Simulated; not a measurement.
# F6FeSn, r2SCAN: a self-consistent calculation at fixed positions

Program: an electronic-structure code (development build), plane waves with its own PAW datasets. The cell is disordered. It was generated, and needn't be a real material.

## Input

Lengths are in Å, energies in eV and positions fractional. Keys for the starting density, mixing and convergence are left out.

```yaml
crystal:
  lattice:
    - [4.364062, -1.52173, -0.206831]
    - [0.755851, 4.882086, 0.234475]
    - [0.340844, -0.980106, 5.663447]
  atoms:
    - { symbol: F, position: [0.997304, 0.944832, 0.472383] }
    - { symbol: F, position: [0.23371, 0.648465, 0.593507] }
    - { symbol: F, position: [0.966203, 0.365921, 0.240188] }
    - { symbol: F, position: [0.354524, 0.232497, 0.382729] }
    - { symbol: F, position: [0.11918, 0.441093, 0.895849] }
    - { symbol: F, position: [0.786691, 0.652407, 0.685063] }
    - { symbol: Fe, position: [0.567297, 0.694863, 0.188743] }
    - { symbol: Sn, position: [0.564127, 0.13298, 0.793759] }
kpoints:
  mp_grid: { grid: [4, 4, 3], shift: [0.0, 0.5, 0.0] }
magnetization:
  spin_polarized: false
scf:
  occupations: { method: fermi_dirac }
  lower_state_search: "off"
hamiltonian:
  pseudopotentials: { kind: paw }
  xc: r2scan
basis:
  ecutwfc: 500
```

## Result

- Free energy: -15366.2626 eV per cell, -1920.7828 eV per atom (its zero depends on the PAW datasets)
- Energy extrapolated to zero smearing: -15366.1131 eV per cell
- Valence electrons: 72
- k-points at the start of the run: 24
- Spin: not polarised

Electrons near each atom are the smooth valence density's integral over a sphere (radii in Å: F 0.96, Fe 1.40, Sn 1.40). The spheres may overlap, only waves up to 11 Å⁻¹ are summed, and the values aren't ionic charges.

| Atom | Electrons |
|---|---|
| F 1 | 6.49 |
| F 2 | 6.48 |
| F 3 | 6.49 |
| F 4 | 6.52 |
| F 5 | 6.53 |
| F 6 | 6.55 |
| Fe 7 | 14.38 |
| Sn 8 | 11.63 |

Long-wave Fourier components of the smooth valence density, as its integral over the cell times exp(-iG·r), in electrons:

| h k l | d, Å | Re | Im |
|---|---|---|---|
| 0 0 1 | 5.715 | -5.55 | -0.54 |
| 0 1 0 | 4.837 | -8.57 | 3.80 |
| 1 0 0 | 4.543 | -6.22 | 1.51 |
| 0 1 -1 | 3.893 | -9.77 | -7.18 |
| 1 -1 0 | 3.649 | 1.53 | 6.36 |
| 1 0 1 | 3.643 | -7.13 | 7.78 |
| 0 1 1 | 3.519 | -2.88 | 0.80 |
| 1 0 -1 | 3.475 | -6.51 | 3.58 |
| 1 -1 1 | 3.251 | 3.66 | -4.35 |
| 1 1 0 | 3.054 | -12.0 | 0.04 |
| 1 -1 -1 | 2.925 | -16.7 | 23.7 |
| 0 0 2 | 2.857 | -14.5 | -0.66 |
| 1 1 -1 | 2.729 | 12.5 | -4.56 |
| 1 1 1 | 2.658 | -27.4 | -8.69 |

This state isn't known to be the ground state.
